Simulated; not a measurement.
# Ir3H2Y2, r2SCAN: a self-consistent calculation at fixed positions

Program: an electronic-structure code (development build), plane waves with its own PAW datasets. The cell is a known structure type with other elements put in, at an estimated volume. It was generated, and needn't be a real material.

## Input

Lengths are in Å, energies in eV and positions fractional. Keys for the starting density, mixing and convergence are left out.

```yaml
crystal:
  lattice:
    - [3.62212, 0.0, 0.0]
    - [1.81106, -7.321362, 0.0]
    - [0.0, 0.0, -3.862531]
  atoms:
    - { symbol: Ir, position: [0.0, 0.0, 0.0] }
    - { symbol: H, position: [0.1048, 0.7904, 0.0] }
    - { symbol: H, position: [0.8952, 0.2096, 0.0] }
    - { symbol: Ir, position: [0.2175, 0.565, 0.0] }
    - { symbol: Ir, position: [0.7825, 0.435, 0.0] }
    - { symbol: "Y", position: [0.36452, 0.27096, 0.5] }
    - { symbol: "Y", position: [0.63548, 0.72904, 0.5] }
kpoints:
  mp_grid: { grid: [5, 3, 5], shift: [0.5, 0.0, 0.0] }
magnetization:
  spin_polarized: false
scf:
  occupations: { method: gaussian, width: 0.0253 }
  lower_state_search: "off"
hamiltonian:
  pseudopotentials: { kind: paw }
  xc: r2scan
basis:
  ecutwfc: 500
```

## Result

- Free energy: -43594.4435 eV per cell, -6227.7776 eV per atom (its zero depends on the PAW datasets)
- Energy extrapolated to zero smearing: -43594.4431 eV per cell
- Valence electrons: 75
- k-points at the start of the run: 24
- Spin: not polarised

Electrons near each atom are the smooth valence density's integral over a sphere (radii in Å: Ir 1.40, H 0.66, Y 1.40). The spheres may overlap, only waves up to 11 Å⁻¹ are summed, and the values aren't ionic charges.

| Atom | Electrons |
|---|---|
| Ir 1 | 16.19 |
| H 2 | 0.90 |
| H 3 | 0.90 |
| Ir 4 | 17.76 |
| Ir 5 | 17.76 |
| Y 6 | 8.97 |
| Y 7 | 8.97 |

Long-wave Fourier components of the smooth valence density, as its integral over the cell times exp(-iG·r), in electrons:

| h k l | d, Å | Re | Im |
|---|---|---|---|
| 0 1 0 | 7.321 | -14.8 | 0.00 |
| 0 0 1 | 3.862 | 24.7 | 0.00 |
| 0 2 0 | 3.661 | 14.5 | 0.00 |
| 1 0 0 | 3.516 | 9.12 | 0.00 |
| 1 1 0 | 3.516 | 9.11 | 0.00 |
| 0 1 1 | 3.416 | -7.25 | 0.00 |
| 0 1 -1 | 3.416 | -7.25 | 0.00 |
| 1 2 0 | 2.909 | 6.41 | 0.00 |
| 1 -1 0 | 2.909 | 6.43 | 0.00 |
| 0 2 1 | 2.657 | 28.4 | 0.00 |
| 0 2 -1 | 2.657 | 28.4 | 0.00 |
| 1 0 1 | 2.600 | 18.5 | 0.00 |
| 1 0 -1 | 2.600 | 18.5 | 0.00 |
| 1 1 1 | 2.600 | 18.5 | 0.00 |

This state isn't known to be the ground state.
